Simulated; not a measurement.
# ZrGe2Al2, a composed functional: a self-consistent calculation at fixed positions

Program: an electronic-structure code (development build), plane waves with its own PAW datasets. The cell is a known structure type with other elements put in, then strained and with its atoms displaced. It was generated, and needn't be a real material.

## Input

Lengths are in Å, energies in eV and positions fractional. Keys for the starting density, mixing and convergence are left out.

```yaml
crystal:
  lattice:
    - [4.022059, 0.012479, 7.5e-05]
    - [-2.000222, 3.492277, 0.007689]
    - [0.000119, 0.014214, 6.41111]
  atoms:
    - { symbol: Zr, position: [0.994599, 0.996478, 0.994727] }
    - { symbol: Ge, position: [0.328093, 0.690939, 0.252397] }
    - { symbol: Ge, position: [0.682163, 0.328083, 0.751661] }
    - { symbol: Al, position: [0.316824, 0.651646, 0.641188] }
    - { symbol: Al, position: [0.666959, 0.365821, 0.353234] }
kpoints:
  mp_grid: { grid: [5, 5, 3], shift: [0.0, 0.0, 0.5] }
magnetization:
  spin_polarized: false
scf:
  occupations: { method: cold, width: 0.0562 }
  lower_state_search: "off"
hamiltonian:
  pseudopotentials: { kind: paw }
  xc: { exchange: rpw86, correlation: none }
basis:
  ecutwfc: 420
```

## Result

- Free energy: -13803.2147 eV per cell, -2760.6429 eV per atom (its zero depends on the PAW datasets)
- Energy extrapolated to zero smearing: -13803.2141 eV per cell
- Valence electrons: 46
- k-points at the start of the run: 38
- Spin: not polarised

Electrons near each atom are the smooth valence density's integral over a sphere (radii in Å: Zr 1.40, Ge 1.40, Al 1.40). The spheres may overlap, only waves up to 11 Å⁻¹ are summed, and the values aren't ionic charges.

| Atom | Electrons |
|---|---|
| Zr 1 | 10.05 |
| Ge 2 | 13.47 |
| Ge 3 | 13.47 |
| Al 4 | 2.39 |
| Al 5 | 2.38 |

Long-wave Fourier components of the smooth valence density, as its integral over the cell times exp(-iG·r), in electrons:

| h k l | d, Å | Re | Im |
|---|---|---|---|
| 0 0 1 | 6.411 | 7.34 | 0.29 |
| 0 1 0 | 3.498 | -3.00 | 0.75 |
| 1 0 0 | 3.496 | -3.22 | 0.51 |
| 1 -1 0 | 3.478 | -7.11 | -0.37 |
| 0 0 2 | 3.205 | -14.3 | 0.94 |
| 0 1 1 | 3.077 | 23.8 | -0.94 |
| 1 0 1 | 3.072 | -10.5 | 1.30 |
| 1 0 -1 | 3.067 | 23.4 | -0.37 |
| 0 1 -1 | 3.065 | -10.7 | 0.69 |
| 1 -1 -1 | 3.060 | -8.10 | -0.65 |
| 1 -1 1 | 3.054 | 20.9 | 0.43 |
| 0 1 2 | 2.369 | 11.1 | -0.23 |
| 1 0 2 | 2.365 | 11.6 | -0.02 |
| 1 0 -2 | 2.360 | 11.5 | -0.17 |

This state isn't known to be the ground state.
